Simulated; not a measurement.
# O7H4P2Cs2, r2SCAN: a self-consistent calculation at fixed positions

Program: an electronic-structure code (development build), plane waves with its own PAW datasets. The cell is a crystal's, with a point defect. It was generated, and needn't be a real material.

## Input

Lengths are in Å, energies in eV and positions fractional. Keys for the starting density, mixing and convergence are left out.

```yaml
crystal:
  lattice:
    - [7.834803, -0.024582, -0.088602]
    - [-0.019831, 6.407174, 0.005549]
    - [-1.523734, 0.008658, 4.551306]
  atoms:
    - { symbol: O, position: [0.322473, 0.749885, 0.845072] }
    - { symbol: O, position: [0.678561, 0.248044, 0.157803] }
    - { symbol: H, position: [0.344945, 0.749063, 0.193614] }
    - { symbol: H, position: [0.651248, 0.249541, 0.807415] }
    - { symbol: P, position: [0.237311, 0.74816, 0.529129] }
    - { symbol: P, position: [0.763427, 0.246735, 0.473547] }
    - { symbol: O, position: [0.389472, 0.752727, 0.384858] }
    - { symbol: O, position: [0.609167, 0.250864, 0.6089] }
    - { symbol: H, position: [0.998573, 0.501329, 0.502903] }
    - { symbol: H, position: [0.000222, 0.003856, 0.499375] }
    - { symbol: O, position: [0.873215, 0.050209, 0.580877] }
    - { symbol: O, position: [0.8727, 0.446537, 0.577352] }
    - { symbol: O, position: [0.126732, 0.94616, 0.417131] }
    - { symbol: Cs, position: [0.263535, 0.250764, 0.029963] }
    - { symbol: Cs, position: [0.730094, 0.752519, 0.961041] }
kpoints:
  mp_grid: { grid: [3, 3, 4], shift: [0.5, 0.5, 0.5] }
magnetization:
  spin_polarized: false
scf:
  occupations: { method: fermi_dirac }
  lower_state_search: "off"
hamiltonian:
  pseudopotentials: { kind: paw }
  xc: r2scan
basis:
  ecutwfc: 500
```

## Result

- Free energy: -16940.4156 eV per cell, -1129.3610 eV per atom (its zero depends on the PAW datasets)
- Energy extrapolated to zero smearing: -16940.4156 eV per cell
- Valence electrons: 74
- k-points at the start of the run: 18
- Spin: not polarised

Electrons near each atom are the smooth valence density's integral over a sphere (radii in Å: O 0.95, H 0.66, P 1.39, Cs 1.40). The spheres may overlap, only waves up to 11 Å⁻¹ are summed, and the values aren't ionic charges.

| Atom | Electrons |
|---|---|
| O 1 | 6.02 |
| O 2 | 6.03 |
| H 3 | 1.37 |
| H 4 | 1.26 |
| P 5 | 8.85 |
| P 6 | 10.45 |
| O 7 | 6.17 |
| O 8 | 6.15 |
| H 9 | 0.61 |
| H 10 | 0.76 |
| O 11 | 6.00 |
| O 12 | 5.96 |
| O 13 | 5.97 |
| Cs 14 | 6.68 |
| Cs 15 | 6.69 |

Long-wave Fourier components of the smooth valence density, as its integral over the cell times exp(-iG·r), in electrons:

| h k l | d, Å | Re | Im |
|---|---|---|---|
| 1 0 0 | 7.401 | -1.95 | 3.93 |
| 0 1 0 | 6.407 | 5.60 | -1.57 |
| 1 -1 0 | 4.857 | -13.2 | -2.03 |
| 1 1 0 | 4.831 | 20.2 | -4.66 |
| 1 0 -1 | 4.596 | -5.26 | -5.18 |
| 0 0 1 | 4.534 | -12.6 | 2.50 |
| 1 -1 -1 | 3.743 | 14.2 | 3.96 |
| 1 1 -1 | 3.726 | -16.2 | 4.93 |
| 0 1 1 | 3.704 | -5.00 | -0.97 |
| 2 0 0 | 3.701 | -16.7 | 4.53 |
| 0 1 -1 | 3.698 | -2.89 | 3.74 |
| 2 0 -1 | 3.481 | -3.25 | -4.12 |
| 1 0 1 | 3.401 | -11.6 | -1.52 |
| 2 -1 0 | 3.212 | 11.0 | -4.23 |

This state isn't known to be the ground state.
